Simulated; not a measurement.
# Ca16O16, PBEsol +U: a self-consistent calculation at fixed positions

Program: an electronic-structure code (development build), plane waves with its own PAW datasets. The cell is a crystal's, with a point defect. It was generated, and needn't be a real material.

## Input

Lengths are in Å, energies in eV and positions fractional. Keys for the starting density, mixing and convergence are left out.

```yaml
crystal:
  lattice:
    - [-4.77262785, 4.77262785, 4.77262785]
    - [4.77262785, -4.77262785, 4.77262785]
    - [4.77262785, 4.77262785, -4.77262785]
  atoms:
    - { symbol: Ca, position: [0.990991731, 0.990991731, 0.0] }
    - { symbol: Ca, position: [0.990991731, 0.25, 0.740991731] }
    - { symbol: Ca, position: [0.0, 0.5, 0.5] }
    - { symbol: Ca, position: [0.0, 0.75, 0.25] }
    - { symbol: Ca, position: [0.25, 0.990991731, 0.740991731] }
    - { symbol: Ca, position: [0.25, 0.25, 0.5] }
    - { symbol: Ca, position: [0.25, 0.509008269, 0.259008269] }
    - { symbol: Ca, position: [0.25, 0.75, 0.0] }
    - { symbol: Ca, position: [0.5, 0.0, 0.5] }
    - { symbol: Ca, position: [0.509008269, 0.25, 0.259008269] }
    - { symbol: Ca, position: [0.509008269, 0.509008269, 0.0] }
    - { symbol: Ca, position: [0.5, 0.75, 0.75] }
    - { symbol: Ca, position: [0.75, 0.0, 0.25] }
    - { symbol: Ca, position: [0.75, 0.25, 0.0] }
    - { symbol: Ca, position: [0.75, 0.5, 0.75] }
    - { symbol: Ca, position: [0.75, 0.75, 0.5] }
    - { symbol: O, position: [0.5, 0.5, 0.5] }
    - { symbol: O, position: [0.5, 0.75, 0.25] }
    - { symbol: O, position: [0.5, 0.0, 0.0] }
    - { symbol: O, position: [0.5, 0.25, 0.75] }
    - { symbol: O, position: [0.75, 0.5, 0.25] }
    - { symbol: O, position: [0.75, 0.75, 0.0] }
    - { symbol: O, position: [0.75, 0.0, 0.75] }
    - { symbol: O, position: [0.75, 0.25, 0.5] }
    - { symbol: O, position: [0.0, 0.5, 0.0] }
    - { symbol: O, position: [0.0, 0.75, 0.75] }
    - { symbol: O, position: [0.0, 0.0, 0.5] }
    - { symbol: O, position: [0.0, 0.25, 0.25] }
    - { symbol: O, position: [0.25, 0.5, 0.75] }
    - { symbol: O, position: [0.25, 0.75, 0.5] }
    - { symbol: O, position: [0.25, 0.0, 0.25] }
    - { symbol: O, position: [0.25, 0.25, 0.0] }
kpoints:
  mp_grid: { grid: [3, 3, 3], shift: [0.5, 0.5, 0.5] }
magnetization:
  spin_polarized: true
  initial_magnetization: 1.0
scf:
  occupations: { method: fermi_dirac, width: 0.0172 }
hamiltonian:
  pseudopotentials: { kind: paw }
  xc: pbesol
  hubbard:
    projectors: all-electron-ortho-atomic
    sites: [{ species: O, l: p, u_eff: 8.28 }]
basis:
  ecutwfc: 420
total_charge: 1
```

## Result

- Free energy: -37707.0744 eV per cell, -1178.3461 eV per atom (its zero depends on the PAW datasets)
- Energy extrapolated to zero smearing: -37707.0744 eV per cell
- Valence electrons: 255
- k-points at the start of the run: 14 (the crystal's symmetry wasn't imposed)
- Spin: collinear

Electrons near each atom are the smooth valence density's integral over a sphere (radii in Å: Ca 1.40, O 0.95). The spheres may overlap, only waves up to 11 Å⁻¹ are summed, and the values aren't ionic charges. The spin moments are the program's own, from other spheres that don't overlap.

| Atom | Electrons | Spin moment, μB |
|---|---|---|
| Ca 1 | 8.62 | 0.00 |
| Ca 2 | 8.62 | 0.00 |
| Ca 3 | 8.62 | 0.00 |
| Ca 4 | 8.62 | 0.00 |
| Ca 5 | 8.62 | 0.00 |
| Ca 6 | 8.62 | 0.00 |
| Ca 7 | 8.62 | 0.00 |
| Ca 8 | 8.62 | 0.00 |
| Ca 9 | 8.62 | 0.00 |
| Ca 10 | 8.62 | 0.00 |
| Ca 11 | 8.62 | 0.00 |
| Ca 12 | 8.62 | 0.00 |
| Ca 13 | 8.62 | 0.00 |
| Ca 14 | 8.62 | 0.00 |
| Ca 15 | 8.62 | 0.00 |
| Ca 16 | 8.62 | 0.00 |
| O 17 | 5.76 | 0.00 |
| O 18 | 5.76 | 0.00 |
| O 19 | 5.76 | 0.00 |
| O 20 | 5.76 | 0.00 |
| O 21 | 5.76 | 0.00 |
| O 22 | 5.78 | 0.00 |
| O 23 | 5.76 | 0.00 |
| O 24 | 5.78 | 0.00 |
| O 25 | 5.76 | 0.00 |
| O 26 | 5.76 | 0.00 |
| O 27 | 5.76 | 0.00 |
| O 28 | 5.76 | 0.00 |
| O 29 | 5.76 | 0.00 |
| O 30 | 5.78 | 0.00 |
| O 31 | 5.76 | 0.00 |
| O 32 | 5.47 | 0.88 |

Long-wave Fourier components of the smooth valence density, as its integral over the cell times exp(-iG·r), in electrons:

| h k l | d, Å | Re | Im |
|---|---|---|---|
| 0 0 1 | 6.750 | -2.19 | 0.00 |
| 0 1 0 | 6.750 | 0.00 | 2.24 |
| 0 1 -1 | 6.750 | 0.00 | 2.24 |
| 1 0 0 | 6.750 | 0.00 | 2.24 |
| 1 0 -1 | 6.750 | 0.00 | 2.24 |
| 1 -1 0 | 6.750 | -2.25 | 0.00 |
| 1 -1 -1 | 4.773 | -0.34 | 0.00 |
| 1 1 -1 | 4.773 | 0.42 | 0.00 |
| 1 -1 1 | 4.773 | -0.34 | 0.00 |
| 2 0 -1 | 3.897 | 1.85 | 0.00 |
| 2 -1 -1 | 3.897 | 0.00 | 1.84 |
| 0 1 1 | 3.897 | 0.00 | 1.72 |
| 0 1 -2 | 3.897 | 0.00 | 1.72 |
| 0 2 -1 | 3.897 | 1.85 | 0.00 |

This state isn't known to be the ground state.
